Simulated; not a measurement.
# Yb2Si2O7, r2SCAN: a self-consistent calculation at fixed positions

Program: an electronic-structure code (development build), plane waves with its own PAW datasets. The cell is strained, with displaced atoms. It was generated, and needn't be a real material.

## Input

Lengths are in Å, energies in eV and positions fractional. Keys for the starting density, mixing and convergence are left out.

```yaml
crystal:
  lattice:
    - [3.523267, 4.543647, 0.072871]
    - [3.373425, -4.428804, -0.006445]
    - [0.956282, -0.024423, -4.699349]
  atoms:
    - { symbol: Yb, position: [0.313721, 0.705297, 0.003021] }
    - { symbol: Yb, position: [0.696138, 0.303409, 0.996907] }
    - { symbol: Si, position: [0.217472, 0.220571, 0.588179] }
    - { symbol: Si, position: [0.775449, 0.773943, 0.410555] }
    - { symbol: O, position: [0.001256, 0.999373, 0.50305] }
    - { symbol: O, position: [0.381416, 0.379498, 0.291099] }
    - { symbol: O, position: [0.619017, 0.611372, 0.725633] }
    - { symbol: O, position: [0.384257, 0.08059, 0.783864] }
    - { symbol: O, position: [0.916639, 0.617393, 0.220161] }
    - { symbol: O, position: [0.604701, 0.911264, 0.220205] }
    - { symbol: O, position: [0.08808, 0.389468, 0.775524] }
kpoints:
  mp_grid: { grid: [4, 4, 4], shift: [0.5, 0.5, 0.5] }
magnetization:
  spin_polarized: false
scf:
  occupations: { method: fermi_dirac }
  lower_state_search: standard
hamiltonian:
  pseudopotentials: { kind: paw }
  xc: r2scan
basis:
  ecutwfc: 500
```

## Result

- Free energy: -32886.5288 eV per cell, -2989.6844 eV per atom (its zero depends on the PAW datasets)
- Energy extrapolated to zero smearing: -32886.2620 eV per cell
- Valence electrons: 98
- k-points at the start of the run: 32
- Spin: not polarised

Electrons near each atom are the smooth valence density's integral over a sphere (radii in Å: Yb 1.40, Si 1.40, O 0.95). The spheres may overlap, only waves up to 11 Å⁻¹ are summed, and the values aren't ionic charges.

| Atom | Electrons |
|---|---|
| Yb 1 | 22.06 |
| Yb 2 | 22.02 |
| Si 3 | 6.92 |
| Si 4 | 6.46 |
| O 5 | 5.95 |
| O 6 | 5.86 |
| O 7 | 5.84 |
| O 8 | 5.87 |
| O 9 | 5.86 |
| O 10 | 5.87 |
| O 11 | 5.85 |

Long-wave Fourier components of the smooth valence density, as its integral over the cell times exp(-iG·r), in electrons:

| h k l | d, Å | Re | Im |
|---|---|---|---|
| 1 0 0 | 5.498 | -15.7 | -0.03 |
| 0 1 0 | 5.311 | -13.3 | 0.55 |
| 0 0 1 | 4.708 | 32.6 | 0.22 |
| 1 -1 0 | 4.484 | -17.3 | -0.33 |
| 1 0 1 | 3.862 | -11.7 | 1.01 |
| 0 1 1 | 3.840 | -7.40 | 0.57 |
| 1 1 0 | 3.384 | 18.8 | -2.34 |
| 1 0 -1 | 3.346 | -21.4 | 0.44 |
| 1 -1 -1 | 3.275 | -36.8 | -0.24 |
| 0 1 -1 | 3.273 | -20.1 | 0.96 |
| 1 -1 1 | 3.220 | -35.6 | 0.14 |
| 1 1 1 | 3.035 | 38.3 | -1.96 |
| 2 -1 0 | 2.772 | 24.3 | -0.98 |
| 2 0 0 | 2.749 | -13.4 | 1.28 |

This state isn't known to be the ground state.
